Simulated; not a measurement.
# PCuHf, a composed functional: a self-consistent calculation at fixed positions

Program: an electronic-structure code (development build), plane waves with its own PAW datasets. The cell is strained, with displaced atoms. It was generated, and needn't be a real material.

## Input

Lengths are in Å, energies in eV and positions fractional. Keys for the starting density, mixing and convergence are left out.

```yaml
crystal:
  lattice:
    - [1.938788, 3.264009, -0.194864]
    - [-1.838435, 3.20607, -0.063713]
    - [-0.212659, -0.242069, 6.14888]
  atoms:
    - { symbol: P, position: [0.346968, 0.327454, 0.22287] }
    - { symbol: Cu, position: [0.329522, 0.35476, 0.627847] }
    - { symbol: Hf, position: [0.009201, 0.007615, 0.007567] }
kpoints:
  mp_grid: { grid: [3, 3, 2], shift: [0, 0, 0] }
magnetization:
  spin_polarized: false
scf:
  occupations: { method: cold, width: 0.0155 }
hamiltonian:
  pseudopotentials: { kind: paw }
  xc:
    exchange: pbe
    correlation: pbe
    exx: { coeff: 0.253, omega: 0.259 }
basis:
  ecutwfc: 420
```

## Result

The hybrid ran on the mesh above. Its free energy and density were then corrected to a 6×6×3 mesh, by adding the change that a PBE run showed between the two meshes.

- Free energy: -23101.6874 eV per cell, -7700.5625 eV per atom (its zero depends on the PAW datasets)
- Valence electrons: 50
- k-points at the start of the run: 10
- Spin: not polarised

Electrons near each atom are the smooth valence density's integral over a sphere (radii in Å: P 1.39, Cu 1.40, Hf 1.40). The spheres may overlap, only waves up to 11 Å⁻¹ are summed, and the values aren't ionic charges.

| Atom | Electrons |
|---|---|
| P 1 | 4.74 |
| Cu 2 | 18.19 |
| Hf 3 | 23.83 |

Long-wave Fourier components of the smooth valence density, as its integral over the cell times exp(-iG·r), in electrons:

| h k l | d, Å | Re | Im |
|---|---|---|---|
| 0 0 1 | 6.124 | 11.5 | 7.68 |
| 1 0 0 | 3.293 | 9.67 | -16.2 |
| 1 1 0 | 3.227 | 10.9 | 13.8 |
| 0 1 0 | 3.217 | 7.77 | -14.6 |
| 0 0 2 | 3.062 | 15.1 | -17.2 |
| 1 0 -1 | 3.028 | 14.3 | 12.5 |
| 1 1 -1 | 2.951 | 29.0 | -6.43 |
| 0 1 1 | 2.871 | 29.4 | 0.30 |
| 0 1 -1 | 2.826 | 15.7 | 13.1 |
| 1 0 1 | 2.788 | 28.6 | 2.42 |
| 1 1 1 | 2.767 | 11.8 | -14.5 |
| 1 0 -2 | 2.362 | 26.8 | -4.75 |
| 1 1 -2 | 2.312 | 2.82 | -6.40 |
| 0 1 2 | 2.239 | 4.11 | 6.60 |

This state isn't known to be the ground state.
